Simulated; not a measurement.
# Hf2Ge2Te2, PBE: a self-consistent calculation at fixed positions

Program: an electronic-structure code (development build), plane waves with its own PAW datasets. The cell is a known structure type with other elements put in, then strained and with its atoms displaced. It was generated, and needn't be a real material.

## Input

Lengths are in Å, energies in eV and positions fractional. Keys for the starting density, mixing and convergence are left out.

```yaml
crystal:
  lattice:
    - [3.814495, 0.006693, -0.023227]
    - [0.006693, 3.812011, 0.003609]
    - [-0.061581, 0.009568, 10.060701]
  atoms:
    - { symbol: Hf, position: [0.998575, 0.525462, 0.21845] }
    - { symbol: Hf, position: [0.443902, 0.01602, 0.781648] }
    - { symbol: Ge, position: [0.968605, 0.028116, 0.001242] }
    - { symbol: Ge, position: [0.482634, 0.459344, 0.004089] }
    - { symbol: Te, position: [0.966275, 0.377373, 0.641148] }
    - { symbol: Te, position: [0.442841, 0.971458, 0.371231] }
kpoints:
  mp_grid: { grid: [5, 5, 2], shift: [0.0, 0.0, 0.0] }
magnetization:
  spin_polarized: false
scf:
  occupations: { method: cold, width: 0.08 }
  lower_state_search: "off"
hamiltonian:
  pseudopotentials: { kind: paw }
  xc: pbe
basis:
  ecutwfc: 420
```

## Result

- Free energy: -53995.4995 eV per cell, -8999.2499 eV per atom (its zero depends on the PAW datasets)
- Energy extrapolated to zero smearing: -53995.4993 eV per cell
- Valence electrons: 112
- k-points at the start of the run: 26
- Spin: not polarised

Electrons near each atom are the smooth valence density's integral over a sphere (radii in Å: Hf 1.40, Ge 1.40, Te 1.40). The spheres may overlap, only waves up to 11 Å⁻¹ are summed, and the values aren't ionic charges.

| Atom | Electrons |
|---|---|
| Hf 1 | 23.78 |
| Hf 2 | 23.90 |
| Ge 3 | 13.10 |
| Ge 4 | 13.10 |
| Te 5 | 14.23 |
| Te 6 | 14.15 |

Long-wave Fourier components of the smooth valence density, as its integral over the cell times exp(-iG·r), in electrons:

| h k l | d, Å | Re | Im |
|---|---|---|---|
| 0 0 1 | 10.060 | 16.7 | 0.32 |
| 0 0 2 | 5.030 | -19.8 | -0.51 |
| 1 0 0 | 3.814 | 1.54 | -7.35 |
| 0 1 0 | 3.812 | 3.35 | -9.40 |
| 1 0 -1 | 3.581 | -1.71 | 21.5 |
| 0 1 1 | 3.567 | 9.93 | 22.8 |
| 0 1 -1 | 3.562 | -14.3 | -24.6 |
| 1 0 1 | 3.552 | 2.50 | -19.8 |
| 0 0 3 | 3.353 | 16.4 | -3.00 |
| 1 0 -2 | 3.057 | -10.3 | 37.1 |
| 0 1 2 | 3.041 | -5.70 | 26.1 |
| 0 1 -2 | 3.035 | 7.58 | -33.6 |
| 1 0 2 | 3.022 | 5.12 | -24.6 |
| 1 1 0 | 2.701 | -25.9 | -9.51 |

This state isn't known to be the ground state.
